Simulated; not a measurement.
# Ru5Dy, HSE06: a self-consistent calculation at fixed positions

Program: an electronic-structure code (development build), plane waves with its own PAW datasets. The cell is a known structure type with other elements put in, at an estimated volume. It was generated, and needn't be a real material.

## Input

Lengths are in Å, energies in eV and positions fractional. Keys for the starting density, mixing and convergence are left out.

```yaml
crystal:
  lattice:
    - [2.564794, 4.442349, 0.0]
    - [-2.564794, 4.442349, 0.0]
    - [0.0, 0.0, 4.28197]
  atoms:
    - { symbol: Ru, position: [0.3333, 0.3334, 0.0] }
    - { symbol: Ru, position: [0.6666, 0.6667, 0.0] }
    - { symbol: Dy, position: [0.0, 0.0, 0.0] }
    - { symbol: Ru, position: [0.5, 0.5, 0.5] }
    - { symbol: Ru, position: [0.5, 0.0, 0.5] }
    - { symbol: Ru, position: [0.0, 0.5, 0.5] }
kpoints:
  mp_grid: { grid: [2, 2, 3], shift: [0, 0, 0] }
magnetization:
  spin_polarized: false
scf:
  occupations: { method: fermi_dirac }
hamiltonian:
  pseudopotentials: { kind: paw }
  xc: hse06
basis:
  ecutwfc: 420
```

## Result

The hybrid ran on the mesh above. Its free energy and density were then corrected to a 4×4×4 mesh, by adding the change that a PBE run showed between the two meshes.

- Free energy: -40000.2060 eV per cell, -6666.7010 eV per atom (its zero depends on the PAW datasets)
- Valence electrons: 100
- Spin: not polarised

Electrons near each atom are the smooth valence density's integral over a sphere (radii in Å: Ru 1.40, Dy 1.40). The spheres may overlap, only waves up to 11 Å⁻¹ are summed, and the values aren't ionic charges.

| Atom | Electrons |
|---|---|
| Ru 1 | 15.38 |
| Ru 2 | 15.38 |
| Dy 3 | 17.91 |
| Ru 4 | 15.46 |
| Ru 5 | 15.46 |
| Ru 6 | 15.46 |

Long-wave Fourier components of the smooth valence density, as its integral over the cell times exp(-iG·r), in electrons:

| h k l | d, Å | Re | Im |
|---|---|---|---|
| 0 1 0 | 4.442 | -9.34 | 0.00 |
| 1 0 0 | 4.442 | -9.34 | 0.00 |
| 1 1 0 | 4.442 | -9.33 | 0.00 |
| 0 0 1 | 4.282 | 3.29 | 0.00 |
| 0 1 1 | 3.083 | 12.8 | 0.00 |
| 0 1 -1 | 3.083 | 12.8 | 0.00 |
| 1 0 1 | 3.083 | 12.8 | 0.00 |
| 1 0 -1 | 3.083 | 12.8 | 0.00 |
| 1 1 1 | 3.083 | 12.8 | 0.00 |
| 1 1 -1 | 3.083 | 12.8 | 0.00 |
| 1 -1 0 | 2.565 | 19.2 | 0.01 |
| 1 2 0 | 2.565 | 19.2 | -0.01 |
| 2 1 0 | 2.565 | 19.2 | 0.01 |
| 0 2 0 | 2.221 | 23.3 | 0.00 |

A later search on this cell and these settings reached a state 80 meV per atom lower, so the state above isn't the ground state.
